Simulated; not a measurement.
# NiMn, r2SCAN: a self-consistent calculation at fixed positions

Program: an electronic-structure code (development build), plane waves with its own PAW datasets. The cell is a known structure type with other elements put in, at an estimated volume. It was generated, and needn't be a real material.

## Input

Lengths are in Å, energies in eV and positions fractional. Keys for the starting density, mixing and convergence are left out.

```yaml
crystal:
  lattice:
    - [2.596868, 0.0, 0.0]
    - [0.0, 2.596868, 0.0]
    - [0.0, 0.0, 2.596868]
  atoms:
    - { symbol: Ni, position: [0.5, 0.5, 0.5] }
    - { symbol: Mn, position: [0.0, 0.0, 0.0] }
kpoints:
  mp_grid: { grid: [7, 7, 7], shift: [0.0, 0.0, 0.0] }
magnetization:
  spin_polarized: false
scf:
  occupations: { method: fermi_dirac, width: 0.0358 }
  lower_state_search: "off"
hamiltonian:
  pseudopotentials: { kind: paw }
  xc: r2scan
basis:
  ecutwfc: 500
```

## Result

- Free energy: -9747.2681 eV per cell, -4873.6340 eV per atom (its zero depends on the PAW datasets)
- Energy extrapolated to zero smearing: -9747.2619 eV per cell
- Valence electrons: 33
- k-points at the start of the run: 20
- Spin: not polarised

Electrons near each atom are the smooth valence density's integral over a sphere (radii in Å: Ni 1.38, Mn 1.40). The spheres may overlap, only waves up to 11 Å⁻¹ are summed, and the values aren't ionic charges.

| Atom | Electrons |
|---|---|
| Ni 1 | 19.08 |
| Mn 2 | 15.98 |

Long-wave Fourier components of the smooth valence density, as its integral over the cell times exp(-iG·r), in electrons:

| h k l | d, Å | Re | Im |
|---|---|---|---|
| 0 0 1 | 2.597 | -3.16 | 0.00 |
| 0 1 0 | 2.597 | -3.16 | 0.00 |
| 1 0 0 | 2.597 | -3.16 | 0.00 |
| 0 1 1 | 1.836 | 16.4 | 0.00 |
| 0 1 -1 | 1.836 | 16.4 | 0.00 |
| 1 0 1 | 1.836 | 16.4 | 0.00 |
| 1 0 -1 | 1.836 | 16.4 | 0.00 |
| 1 1 0 | 1.836 | 16.4 | 0.00 |
| 1 -1 0 | 1.836 | 16.4 | 0.00 |
| 1 1 1 | 1.499 | -2.61 | 0.00 |
| 1 1 -1 | 1.499 | -2.61 | 0.00 |
| 1 -1 1 | 1.499 | -2.61 | 0.00 |
| 1 -1 -1 | 1.499 | -2.61 | 0.00 |
| 0 0 2 | 1.298 | 10.4 | 0.00 |

This state isn't known to be the ground state.
